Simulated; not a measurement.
# ZrGaNi2, PBE: a self-consistent calculation at fixed positions

Program: an electronic-structure code (development build), plane waves with its own PAW datasets. The cell is strained, with displaced atoms. It was generated, and needn't be a real material.

## Input

Lengths are in Å, energies in eV and positions fractional. Keys for the starting density, mixing and convergence are left out.

```yaml
crystal:
  lattice:
    - [0.045821, 2.946858, 2.924724]
    - [3.02357, -0.037216, 3.007761]
    - [3.055292, 3.061618, -0.068939]
  atoms:
    - { symbol: Zr, position: [0.501283, 0.504047, 0.501476] }
    - { symbol: Ga, position: [0.963177, 0.009097, 0.994927] }
    - { symbol: Ni, position: [0.284649, 0.254515, 0.173608] }
    - { symbol: Ni, position: [0.732376, 0.747793, 0.760294] }
kpoints:
  mp_grid: { grid: [5, 5, 5], shift: [0.0, 0.0, 0.0] }
magnetization:
  spin_polarized: false
scf:
  occupations: { method: fermi_dirac }
  lower_state_search: "off"
hamiltonian:
  pseudopotentials: { kind: paw }
  xc: pbe
basis:
  ecutwfc: 420
```

## Result

- Free energy: -19648.1676 eV per cell, -4912.0419 eV per atom (its zero depends on the PAW datasets)
- Energy extrapolated to zero smearing: -19648.1237 eV per cell
- Valence electrons: 61
- k-points at the start of the run: 63
- Spin: not polarised

Electrons near each atom are the smooth valence density's integral over a sphere (radii in Å: Zr 1.40, Ga 1.40, Ni 1.38). The spheres may overlap, only waves up to 11 Å⁻¹ are summed, and the values aren't ionic charges.

| Atom | Electrons |
|---|---|
| Zr 1 | 10.37 |
| Ga 2 | 12.45 |
| Ni 3 | 18.01 |
| Ni 4 | 17.96 |

Long-wave Fourier components of the smooth valence density, as the integral over the cell of the density times exp(-iG·r), in electrons:

| h k l | d, Å | Re | Im |
|---|---|---|---|
| 0 0 1 | 3.562 | 10.6 | 2.02 |
| 0 1 0 | 3.513 | 2.21 | -0.38 |
| 1 1 1 | 3.455 | 0.18 | 1.94 |
| 1 0 0 | 3.385 | -2.06 | 2.54 |
| 1 0 1 | 3.019 | -12.1 | -1.91 |
| 0 1 1 | 3.016 | -10.9 | -5.75 |
| 1 1 0 | 2.998 | -11.9 | 3.03 |
| 0 1 -1 | 2.183 | 32.0 | -5.30 |
| 1 1 2 | 2.162 | 30.3 | 8.79 |
| 1 2 1 | 2.132 | 32.5 | 3.90 |
| 1 0 -1 | 2.120 | 29.7 | -3.70 |
| 1 -1 0 | 2.107 | 31.9 | 1.10 |
| 2 1 1 | 2.075 | 31.2 | 4.84 |
| 1 0 2 | 1.857 | -3.22 | -0.61 |

This state isn't known to be the ground state. Spin polarisation was switched off, and a magnetic state may lie much lower.
